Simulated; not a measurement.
# Tb2O2I2, a composed functional: a self-consistent calculation at fixed positions

Program: an electronic-structure code (development build), plane waves with its own PAW datasets. The cell is a known structure type with other elements put in, at an estimated volume. It was generated, and needn't be a real material.

## Input

Lengths are in Å, energies in eV and positions fractional. Keys for the starting density, mixing and convergence are left out.

```yaml
crystal:
  lattice:
    - [4.059691, 0.0, 0.0]
    - [0.0, 4.059691, 0.0]
    - [0.0, 0.0, 9.209131]
  atoms:
    - { symbol: Tb, position: [0.0, 0.5, 0.13], spin: 6.0 }
    - { symbol: Tb, position: [0.5, 0.0, 0.87], spin: -6.0 }
    - { symbol: O, position: [0.0, 0.0, 0.0] }
    - { symbol: O, position: [0.5, 0.5, 0.0] }
    - { symbol: I, position: [0.0, 0.5, 0.67] }
    - { symbol: I, position: [0.5, 0.0, 0.33] }
kpoints:
  mp_grid: { grid: [5, 5, 2], shift: [0, 0, 0] }
magnetization:
  spin_polarized: true
scf:
  occupations: { method: fermi_dirac, width: 0.0146 }
hamiltonian:
  pseudopotentials: { kind: paw }
  xc:
    exchange: hjs_pbesol
    correlation: pbesol
    exx: { coeff: 0.266, omega: 0.28 }
basis:
  ecutwfc: 420
```

## Result

- Free energy: -35795.0242 eV per cell, -5965.8374 eV per atom (its zero depends on the PAW datasets)
- Energy extrapolated to zero smearing: -35795.0242 eV per cell
- Valence electrons: 84
- k-points at the start of the run: 12
- Spin: collinear
- Total spin moment of the cell: about 0.0 μB

Electrons near each atom are the smooth valence density's integral over a sphere (radii in Å: Tb 1.40, O 0.95, I 1.40). The spheres may overlap, only waves up to 11 Å⁻¹ are summed, and the values aren't ionic charges. The spin moments are the program's own, from other spheres that don't overlap.

| Atom | Electrons | Spin moment, μB |
|---|---|---|
| Tb 1 | 16.58 | 5.94 |
| Tb 2 | 16.58 | -5.94 |
| O 3 | 5.70 | 0.00 |
| O 4 | 5.70 | 0.00 |
| I 5 | 15.13 | 0.01 |
| I 6 | 15.13 | -0.01 |

Long-wave Fourier components of the smooth valence density, as its integral over the cell times exp(-iG·r), in electrons:

| h k l | d, Å | Re | Im |
|---|---|---|---|
| 0 0 1 | 9.209 | 20.5 | 0.00 |
| 0 0 2 | 4.605 | -5.11 | 0.00 |
| 0 1 1 | 3.715 | 0.00 | -1.76 |
| 0 1 -1 | 3.715 | 0.00 | 1.76 |
| 1 0 1 | 3.715 | 0.00 | 1.76 |
| 1 0 -1 | 3.715 | 0.00 | -1.76 |
| 0 0 3 | 3.070 | 11.8 | 0.00 |
| 0 1 2 | 3.045 | 0.00 | 40.5 |
| 0 1 -2 | 3.045 | 0.00 | -40.5 |
| 1 0 2 | 3.045 | 0.00 | -40.5 |
| 1 0 -2 | 3.045 | 0.00 | 40.5 |
| 1 1 0 | 2.871 | -32.6 | 0.00 |
| 1 -1 0 | 2.871 | -32.6 | 0.00 |
| 1 1 1 | 2.741 | 2.92 | 0.00 |

This state isn't known to be the ground state. An open f shell has many self-consistent states, and a run often ends in a higher one.
